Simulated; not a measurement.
# Sc3Ni3, r2SCAN: a self-consistent calculation at fixed positions

Program: an electronic-structure code (development build), plane waves with its own PAW datasets. The cell is a known structure type with other elements put in, at an estimated volume. It was generated, and needn't be a real material.

## Input

Lengths are in Å, energies in eV and positions fractional. Keys for the starting density, mixing and convergence are left out.

```yaml
crystal:
  lattice:
    - [4.493789, 0.0, 0.0]
    - [0.0, 4.493789, 0.0]
    - [0.0, 0.0, 4.493789]
  atoms:
    - { symbol: Sc, position: [0.5, 0.5, 0.0] }
    - { symbol: Sc, position: [0.0, 0.5, 0.5] }
    - { symbol: Sc, position: [0.5, 0.0, 0.5] }
    - { symbol: Ni, position: [0.5, 0.0, 0.0] }
    - { symbol: Ni, position: [0.0, 0.5, 0.0] }
    - { symbol: Ni, position: [0.0, 0.0, 0.5] }
kpoints:
  mp_grid: { grid: [4, 4, 4], shift: [0.5, 0.5, 0.5] }
magnetization:
  spin_polarized: false
scf:
  occupations: { method: fermi_dirac }
  lower_state_search: "off"
hamiltonian:
  pseudopotentials: { kind: paw }
  xc: r2scan
basis:
  ecutwfc: 500
```

## Result

- Free energy: -23952.2624 eV per cell, -3992.0437 eV per atom (its zero depends on the PAW datasets)
- Energy extrapolated to zero smearing: -23952.1726 eV per cell
- Valence electrons: 87
- k-points at the start of the run: 4
- Spin: not polarised

Electrons near each atom are the smooth valence density's integral over a sphere (radii in Å: Sc 1.40, Ni 1.38). The spheres may overlap, only waves up to 11 Å⁻¹ are summed, and the values aren't ionic charges.

| Atom | Electrons |
|---|---|
| Sc 1 | 10.21 |
| Sc 2 | 10.21 |
| Sc 3 | 10.21 |
| Ni 4 | 18.09 |
| Ni 5 | 18.09 |
| Ni 6 | 18.09 |

Long-wave Fourier components of the smooth valence density, as its integral over the cell times exp(-iG·r), in electrons:

| h k l | d, Å | Re | Im |
|---|---|---|---|
| 0 0 1 | 4.494 | 7.52 | 0.00 |
| 0 1 0 | 4.494 | 7.52 | 0.00 |
| 1 0 0 | 4.494 | 7.52 | 0.00 |
| 0 1 1 | 3.178 | -20.6 | 0.00 |
| 0 1 -1 | 3.178 | -20.6 | 0.00 |
| 1 0 1 | 3.178 | -20.6 | 0.00 |
| 1 0 -1 | 3.178 | -20.6 | 0.00 |
| 1 1 0 | 3.178 | -20.6 | 0.00 |
| 1 -1 0 | 3.178 | -20.6 | 0.00 |
| 1 1 1 | 2.595 | -21.2 | 0.00 |
| 1 1 -1 | 2.595 | -21.2 | 0.00 |
| 1 -1 1 | 2.595 | -21.2 | 0.00 |
| 1 -1 -1 | 2.595 | -21.2 | 0.00 |
| 0 0 2 | 2.247 | 48.8 | 0.00 |

This state isn't known to be the ground state.
